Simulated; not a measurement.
# TiNaS2, PBE0: a self-consistent calculation at fixed positions

Program: an electronic-structure code (development build), plane waves with its own PAW datasets. The cell matches entry 1538532 of the Crystallography Open Database, at 0.974 times its volume per atom.

## Input

Lengths are in Å, energies in eV and positions fractional. Keys for the starting density, mixing and convergence are left out.

```yaml
crystal:
  lattice:
    - [1.719216, 2.977767, 0.0]
    - [-1.719216, 2.977767, 0.0]
    - [-1.719216, 0.992586, 6.799549]
  atoms:
    - { symbol: Ti, position: [0.0, 0.0, 0.0], spin: 1.0 }
    - { symbol: Na, position: [0.5, 0.0, 0.5] }
    - { symbol: S, position: [0.274, 0.452, 0.822] }
    - { symbol: S, position: [0.726, 0.548, 0.178] }
kpoints:
  mp_grid: { grid: [6, 6, 3], shift: [0, 0, 0] }
magnetization:
  spin_polarized: true
scf:
  occupations: { method: fermi_dirac, width: 0.0346 }
hamiltonian:
  pseudopotentials: { kind: paw }
  xc: pbe0
basis:
  ecutwfc: 420
```

## Result

- Free energy: -5796.5969 eV per cell, -1449.1492 eV per atom (its zero depends on the PAW datasets)
- Energy extrapolated to zero smearing: -5796.5969 eV per cell
- Valence electrons: 33
- k-points at the start of the run: 34
- Spin: collinear
- Total spin moment of the cell: about 1.0 μB

Electrons near each atom are the smooth valence density's integral over a sphere (radii in Å: Ti 1.40, Na 1.40, S 1.32). The spheres may overlap, only waves up to 11 Å⁻¹ are summed, and the values aren't ionic charges. The spin moments are the program's own, from other spheres that don't overlap.

| Atom | Electrons | Spin moment, μB |
|---|---|---|
| Ti 1 | 11.51 | 0.69 |
| Na 2 | 8.25 | 0.01 |
| S 3 | 5.67 | 0.00 |
| S 4 | 5.67 | 0.00 |

Long-wave Fourier components of the smooth valence density, as its integral over the cell times exp(-iG·r), in electrons:

| h k l | d, Å | Re | Im |
|---|---|---|---|
| 0 0 1 | 6.800 | 6.93 | 0.00 |
| 0 0 2 | 3.400 | 10.8 | 0.00 |
| 0 1 1 | 2.946 | -0.17 | 0.00 |
| 1 1 0 | 2.946 | -0.17 | 0.00 |
| 1 0 0 | 2.946 | -0.17 | 0.00 |
| 0 1 0 | 2.858 | 8.82 | 0.00 |
| 1 1 1 | 2.858 | 8.82 | 0.00 |
| 1 0 -1 | 2.858 | 8.82 | 0.00 |
| 0 1 2 | 2.571 | 15.8 | 0.00 |
| 1 1 -1 | 2.571 | 15.8 | 0.00 |
| 1 0 1 | 2.571 | 15.8 | 0.00 |
| 0 1 -1 | 2.405 | -2.32 | 0.00 |
| 1 0 -2 | 2.405 | -2.32 | 0.00 |
| 1 1 2 | 2.405 | -2.32 | 0.00 |

This state isn't known to be the ground state. A hybrid can settle in a wrong state on a partly filled d or f shell, so these values are doubtful.
